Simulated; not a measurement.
# Yb2Cu2Ge2, PBE: a self-consistent calculation at fixed positions

Program: an electronic-structure code (development build), plane waves with its own PAW datasets. The cell is a known structure type with other elements put in, then strained and with its atoms displaced. It was generated, and needn't be a real material.

## Input

Lengths are in Å, energies in eV and positions fractional. Keys for the starting density, mixing and convergence are left out.

```yaml
crystal:
  lattice:
    - [2.046068, 3.550666, 0.045373]
    - [-2.114921, 3.590418, -0.01969]
    - [0.11264, 0.02567, 7.023371]
  atoms:
    - { symbol: Yb, position: [0.010874, 0.980347, 0.987014] }
    - { symbol: Yb, position: [0.045137, 0.944608, 0.491694] }
    - { symbol: Cu, position: [0.333978, 0.299642, 0.263301] }
    - { symbol: Cu, position: [0.687944, 0.637035, 0.751574] }
    - { symbol: Ge, position: [0.37049, 0.287734, 0.749938] }
    - { symbol: Ge, position: [0.632591, 0.660116, 0.251217] }
kpoints:
  mp_grid: { grid: [5, 5, 3], shift: [0.5, 0.0, 0.5] }
magnetization:
  spin_polarized: false
scf:
  occupations: { method: fermi_dirac }
  lower_state_search: "off"
hamiltonian:
  pseudopotentials: { kind: paw }
  xc: pbe
basis:
  ecutwfc: 420
```

## Result

- Free energy: -49432.9749 eV per cell, -8238.8291 eV per atom (its zero depends on the PAW datasets)
- Energy extrapolated to zero smearing: -49432.8350 eV per cell
- Valence electrons: 114
- k-points at the start of the run: 38
- Spin: not polarised

Electrons near each atom are the smooth valence density's integral over a sphere (radii in Å: Yb 1.40, Cu 1.40, Ge 1.40). The spheres may overlap, only waves up to 11 Å⁻¹ are summed, and the values aren't ionic charges.

| Atom | Electrons |
|---|---|
| Yb 1 | 22.14 |
| Yb 2 | 22.20 |
| Cu 3 | 18.85 |
| Cu 4 | 18.84 |
| Ge 5 | 13.27 |
| Ge 6 | 13.29 |

Long-wave Fourier components of the smooth valence density, as the integral over the cell of the density times exp(-iG·r), in electrons:

| h k l | d, Å | Re | Im |
|---|---|---|---|
| 0 0 1 | 7.021 | -1.47 | 0.71 |
| 0 1 0 | 3.624 | 11.8 | 4.04 |
| 1 1 0 | 3.570 | 9.82 | -1.50 |
| 1 0 0 | 3.564 | 6.96 | -5.20 |
| 0 0 2 | 3.510 | -16.5 | 7.86 |
| 0 1 -1 | 3.252 | 8.32 | -0.89 |
| 1 0 1 | 3.218 | -10.9 | 7.01 |
| 1 1 1 | 3.192 | 7.03 | -0.31 |
| 0 1 1 | 3.190 | -5.95 | -4.08 |
| 1 1 -1 | 3.172 | -5.52 | -1.99 |
| 1 0 -1 | 3.139 | 13.3 | 2.52 |
| 0 1 -2 | 2.552 | 46.7 | 7.40 |
| 1 0 2 | 2.541 | 54.2 | -3.62 |
| 1 1 2 | 2.513 | 49.1 | 7.16 |

This state isn't known to be the ground state.
